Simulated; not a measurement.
# Al4Tb2Ge2Ni, PBE: a self-consistent calculation at fixed positions

Program: an electronic-structure code (development build), plane waves with its own PAW datasets. The cell is strained, with displaced atoms. It was generated, and needn't be a real material.

## Input

Lengths are in Å, energies in eV and positions fractional. Keys for the starting density, mixing and convergence are left out.

```yaml
crystal:
  lattice:
    - [-0.165579, 4.120062, 0.018117]
    - [4.269876, -0.165579, -0.017001]
    - [2.091918, 1.934861, -10.017054]
  atoms:
    - { symbol: Al, position: [0.061256, 0.559776, 0.855556] }
    - { symbol: Al, position: [0.560881, 0.0114, 0.876425] }
    - { symbol: Al, position: [0.963852, 0.426128, 0.134337] }
    - { symbol: Al, position: [0.463419, 0.939385, 0.138185] }
    - { symbol: Tb, position: [0.170125, 0.172039, 0.626653] }
    - { symbol: Tb, position: [0.80303, 0.826221, 0.37778] }
    - { symbol: Ge, position: [0.312191, 0.385756, 0.320766] }
    - { symbol: Ge, position: [0.642704, 0.684262, 0.682433] }
    - { symbol: Ni, position: [0.99589, 0.015128, 0.986831] }
kpoints:
  mp_grid: { grid: [5, 4, 2], shift: [0.0, 0.5, 0.5] }
magnetization:
  spin_polarized: false
scf:
  occupations: { method: fermi_dirac }
  lower_state_search: "off"
hamiltonian:
  pseudopotentials: { kind: paw }
  xc: pbe
basis:
  ecutwfc: 420
```

## Result

- Free energy: -36462.1576 eV per cell, -4051.3508 eV per atom (its zero depends on the PAW datasets)
- Energy extrapolated to zero smearing: -36461.3257 eV per cell
- Valence electrons: 96
- k-points at the start of the run: 20
- Spin: not polarised

Electrons near each atom are the smooth valence density's integral over a sphere (radii in Å: Al 1.40, Tb 1.40, Ge 1.40, Ni 1.38). The spheres may overlap, only waves up to 11 Å⁻¹ are summed, and the values aren't ionic charges.

| Atom | Electrons |
|---|---|
| Al 1 | 2.19 |
| Al 2 | 2.27 |
| Al 3 | 2.10 |
| Al 4 | 2.15 |
| Tb 5 | 16.93 |
| Tb 6 | 16.90 |
| Ge 7 | 13.06 |
| Ge 8 | 13.08 |
| Ni 9 | 17.98 |

Long-wave Fourier components of the smooth valence density, as its integral over the cell times exp(-iG·r), in electrons:

| h k l | d, Å | Re | Im |
|---|---|---|---|
| 0 0 1 | 10.017 | -12.5 | 1.87 |
| 0 0 2 | 5.009 | -0.21 | 2.98 |
| 0 1 1 | 4.173 | 13.1 | 2.29 |
| 0 1 0 | 4.160 | 15.8 | 1.81 |
| 1 0 0 | 4.033 | 15.5 | -0.22 |
| 1 0 1 | 4.020 | 12.6 | 0.88 |
| 0 1 2 | 3.603 | 12.0 | -3.58 |
| 0 1 -1 | 3.579 | 10.3 | -7.32 |
| 1 0 -1 | 3.513 | 11.2 | -0.09 |
| 1 0 2 | 3.488 | 11.2 | 4.06 |
| 0 0 3 | 3.339 | 49.1 | 2.26 |
| 1 -1 0 | 3.082 | 53.5 | 11.0 |
| 1 -1 -1 | 2.955 | -14.1 | -4.45 |
| 1 -1 1 | 2.936 | -8.89 | -0.17 |

This state isn't known to be the ground state.
